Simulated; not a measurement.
# In4Sr2Te8, PBE: a self-consistent calculation at fixed positions

Program: an electronic-structure code (development build), plane waves with its own PAW datasets. The cell is strained, with displaced atoms. It was generated, and needn't be a real material.

## Input

Lengths are in Å, energies in eV and positions fractional. Keys for the starting density, mixing and convergence are left out.

```yaml
crystal:
  lattice:
    - [3.096393, 5.719233, -0.074248]
    - [3.250968, -5.808884, -0.00525]
    - [0.137223, 0.069076, -11.299789]
  atoms:
    - { symbol: In, position: [0.187769, 0.748529, 0.005211] }
    - { symbol: In, position: [0.767267, 0.244713, 0.003263] }
    - { symbol: In, position: [0.714519, 0.226575, 0.481081] }
    - { symbol: In, position: [0.201097, 0.77598, 0.492545] }
    - { symbol: Sr, position: [0.52951, 0.509961, 0.754145] }
    - { symbol: Sr, position: [0.483484, 0.491152, 0.257934] }
    - { symbol: Te, position: [0.652193, 0.750811, 0.993104] }
    - { symbol: Te, position: [0.352256, 0.208468, 0.010547] }
    - { symbol: Te, position: [0.79077, 0.594235, 0.490097] }
    - { symbol: Te, position: [0.166961, 0.351884, 0.504118] }
    - { symbol: Te, position: [0.481272, 4.9e-05, 0.688633] }
    - { symbol: Te, position: [0.965401, 0.459024, 0.804891] }
    - { symbol: Te, position: [0.526307, 0.978884, 0.306623] }
    - { symbol: Te, position: [0.053775, 0.520341, 0.178796] }
kpoints:
  mp_grid: { grid: [4, 3, 2], shift: [0.5, 0.0, 0.5] }
magnetization:
  spin_polarized: false
scf:
  occupations: { method: fermi_dirac }
  lower_state_search: "off"
hamiltonian:
  pseudopotentials: { kind: paw }
  xc: pbe
basis:
  ecutwfc: 420
```

## Result

- Free energy: -85319.4844 eV per cell, -6094.2489 eV per atom (its zero depends on the PAW datasets)
- Energy extrapolated to zero smearing: -85319.4825 eV per cell
- Valence electrons: 200
- k-points at the start of the run: 12
- Spin: not polarised

Electrons near each atom are the smooth valence density's integral over a sphere (radii in Å: In 1.40, Sr 1.40, Te 1.40). The spheres may overlap, only waves up to 11 Å⁻¹ are summed, and the values aren't ionic charges.

| Atom | Electrons |
|---|---|
| In 1 | 11.81 |
| In 2 | 11.71 |
| In 3 | 12.18 |
| In 4 | 11.92 |
| Sr 5 | 8.08 |
| Sr 6 | 8.09 |
| Te 7 | 14.22 |
| Te 8 | 14.32 |
| Te 9 | 14.80 |
| Te 10 | 14.32 |
| Te 11 | 14.22 |
| Te 12 | 14.27 |
| Te 13 | 14.35 |
| Te 14 | 14.46 |

Long-wave Fourier components of the smooth valence density, as its integral over the cell times exp(-iG·r), in electrons:

| h k l | d, Å | Re | Im |
|---|---|---|---|
| 0 0 1 | 11.296 | 0.59 | -3.13 |
| 1 -1 0 | 5.762 | -50.1 | -6.10 |
| 0 0 2 | 5.648 | 42.7 | 1.40 |
| 0 1 0 | 5.624 | -26.8 | -2.75 |
| 1 0 0 | 5.494 | -15.2 | 2.20 |
| 1 -1 1 | 5.159 | 13.7 | 2.12 |
| 1 -1 -1 | 5.107 | 2.21 | 0.42 |
| 0 1 1 | 5.067 | 4.09 | 2.47 |
| 0 1 -1 | 5.003 | -4.11 | 2.92 |
| 1 0 1 | 4.995 | -6.27 | -0.30 |
| 1 0 -1 | 4.888 | 2.84 | -2.58 |
| 1 -1 2 | 4.059 | 9.60 | -11.2 |
| 0 1 2 | 4.017 | 0.32 | -2.56 |
| 1 -1 -2 | 4.008 | 11.7 | -13.8 |

This state isn't known to be the ground state.
